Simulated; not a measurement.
# K2InNaF6, PBE: a self-consistent calculation at fixed positions

Program: an electronic-structure code (development build), plane waves with its own PAW datasets. The cell is a known structure type with other elements put in, at an estimated volume. It was generated, and needn't be a real material.

## Input

Lengths are in Å, energies in eV and positions fractional. Keys for the starting density, mixing and convergence are left out.

```yaml
crystal:
  lattice:
    - [0.0, 4.332607, 4.332607]
    - [4.332607, 0.0, 4.332607]
    - [4.332607, 4.332607, 0.0]
  atoms:
    - { symbol: K, position: [0.25, 0.25, 0.25] }
    - { symbol: K, position: [0.75, 0.75, 0.75] }
    - { symbol: In, position: [0.0, 0.0, 0.0] }
    - { symbol: Na, position: [0.5, 0.5, 0.5] }
    - { symbol: F, position: [0.771, 0.229, 0.229] }
    - { symbol: F, position: [0.229, 0.771, 0.229] }
    - { symbol: F, position: [0.229, 0.771, 0.771] }
    - { symbol: F, position: [0.771, 0.229, 0.771] }
    - { symbol: F, position: [0.229, 0.229, 0.771] }
    - { symbol: F, position: [0.771, 0.771, 0.229] }
kpoints:
  mp_grid: { grid: [4, 4, 4], shift: [0.0, 0.0, 0.0] }
magnetization:
  spin_polarized: false
scf:
  occupations: { method: gaussian, width: 0.0502 }
  lower_state_search: "off"
hamiltonian:
  pseudopotentials: { kind: paw }
  xc: pbe
basis:
  ecutwfc: 420
```

## Result

- Free energy: -15019.9515 eV per cell, -1501.9951 eV per atom (its zero depends on the PAW datasets)
- Energy extrapolated to zero smearing: -15019.9515 eV per cell
- Valence electrons: 82
- k-points at the start of the run: 8
- Spin: not polarised

Electrons near each atom are the smooth valence density's integral over a sphere (radii in Å: K 1.40, In 1.40, Na 1.40, F 0.96). The spheres may overlap, only waves up to 11 Å⁻¹ are summed, and the values aren't ionic charges.

| Atom | Electrons |
|---|---|
| K 1 | 7.79 |
| K 2 | 7.79 |
| In 3 | 12.31 |
| Na 4 | 8.34 |
| F 5 | 6.74 |
| F 6 | 6.74 |
| F 7 | 6.74 |
| F 8 | 6.74 |
| F 9 | 6.74 |
| F 10 | 6.74 |

Long-wave Fourier components of the smooth valence density, as its integral over the cell times exp(-iG·r), in electrons:

| h k l | d, Å | Re | Im |
|---|---|---|---|
| 0 0 1 | 5.003 | 7.52 | 0.00 |
| 0 1 0 | 5.003 | 7.52 | 0.00 |
| 1 0 0 | 5.003 | 7.52 | 0.00 |
| 1 1 1 | 5.003 | 7.52 | 0.00 |
| 0 1 1 | 4.333 | 17.2 | 0.00 |
| 1 0 1 | 4.333 | 17.2 | 0.00 |
| 1 1 0 | 4.333 | 17.2 | 0.00 |
| 0 1 -1 | 3.064 | 14.2 | 0.00 |
| 1 0 -1 | 3.064 | 14.2 | 0.00 |
| 1 1 2 | 3.064 | 14.2 | 0.00 |
| 1 2 1 | 3.064 | 14.2 | 0.00 |
| 1 -1 0 | 3.064 | 14.2 | 0.00 |
| 2 1 1 | 3.064 | 14.2 | 0.00 |
| 0 1 2 | 2.613 | -0.85 | 0.00 |

This state isn't known to be the ground state.
